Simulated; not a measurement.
# Zr4Si2, PBEsol: a self-consistent calculation at fixed positions

Program: an electronic-structure code (development build), plane waves with its own PAW datasets. The cell matches entry 2310931 of the Crystallography Open Database, at 0.965 times its volume per atom.

## Input

Lengths are in Å, energies in eV and positions fractional. Keys for the starting density, mixing and convergence are left out.

```yaml
crystal:
  lattice:
    - [-3.26696812, 3.26696812, 2.61589675]
    - [3.26696812, -3.26696812, 2.61589675]
    - [3.26696812, 3.26696812, -2.61589675]
  atoms:
    - { symbol: Zr, position: [0.656, 0.156, 0.812] }
    - { symbol: Zr, position: [0.156, 0.344, 0.5] }
    - { symbol: Zr, position: [0.344, 0.844, 0.188] }
    - { symbol: Zr, position: [0.844, 0.656, 0.5] }
    - { symbol: Si, position: [0.25, 0.25, 0.0] }
    - { symbol: Si, position: [0.75, 0.75, 0.0] }
kpoints:
  mp_grid: { grid: [5, 5, 4], shift: [0.0, 0.0, 0.5] }
magnetization:
  spin_polarized: false
scf:
  occupations: { method: fermi_dirac }
  lower_state_search: "off"
hamiltonian:
  pseudopotentials: { kind: paw }
  xc: pbesol
basis:
  ecutwfc: 420
```

## Result

- Free energy: -17762.6268 eV per cell, -2960.4378 eV per atom (its zero depends on the PAW datasets)
- Energy extrapolated to zero smearing: -17762.5706 eV per cell
- Valence electrons: 56
- k-points at the start of the run: 30
- Spin: not polarised

Electrons near each atom are the smooth valence density's integral over a sphere (radii in Å: Zr 1.40, Si 1.40). The spheres may overlap, only waves up to 11 Å⁻¹ are summed, and the values aren't ionic charges.

| Atom | Electrons |
|---|---|
| Zr 1 | 10.15 |
| Zr 2 | 10.15 |
| Zr 3 | 10.15 |
| Zr 4 | 10.15 |
| Si 5 | 3.70 |
| Si 6 | 3.70 |

Long-wave Fourier components of the smooth valence density, as its integral over the cell times exp(-iG·r), in electrons:

| h k l | d, Å | Re | Im |
|---|---|---|---|
| 0 0 1 | 4.620 | -6.02 | 0.00 |
| 1 -1 0 | 4.620 | -6.02 | 0.00 |
| 1 -1 1 | 3.267 | -7.18 | 0.00 |
| 1 -1 -1 | 3.267 | -7.18 | 0.00 |
| 1 1 -1 | 2.616 | 18.2 | 0.00 |
| 0 1 1 | 2.551 | 14.6 | 0.00 |
| 0 1 -2 | 2.551 | -14.6 | 0.00 |
| 1 0 1 | 2.551 | -14.6 | 0.00 |
| 1 0 -2 | 2.551 | 14.6 | 0.00 |
| 1 -2 0 | 2.551 | -14.6 | 0.00 |
| 1 -2 1 | 2.551 | 14.6 | 0.00 |
| 2 -1 0 | 2.551 | 14.6 | 0.00 |
| 2 -1 -1 | 2.551 | -14.6 | 0.00 |
| 0 0 2 | 2.310 | 2.96 | 0.00 |

This state isn't known to be the ground state.
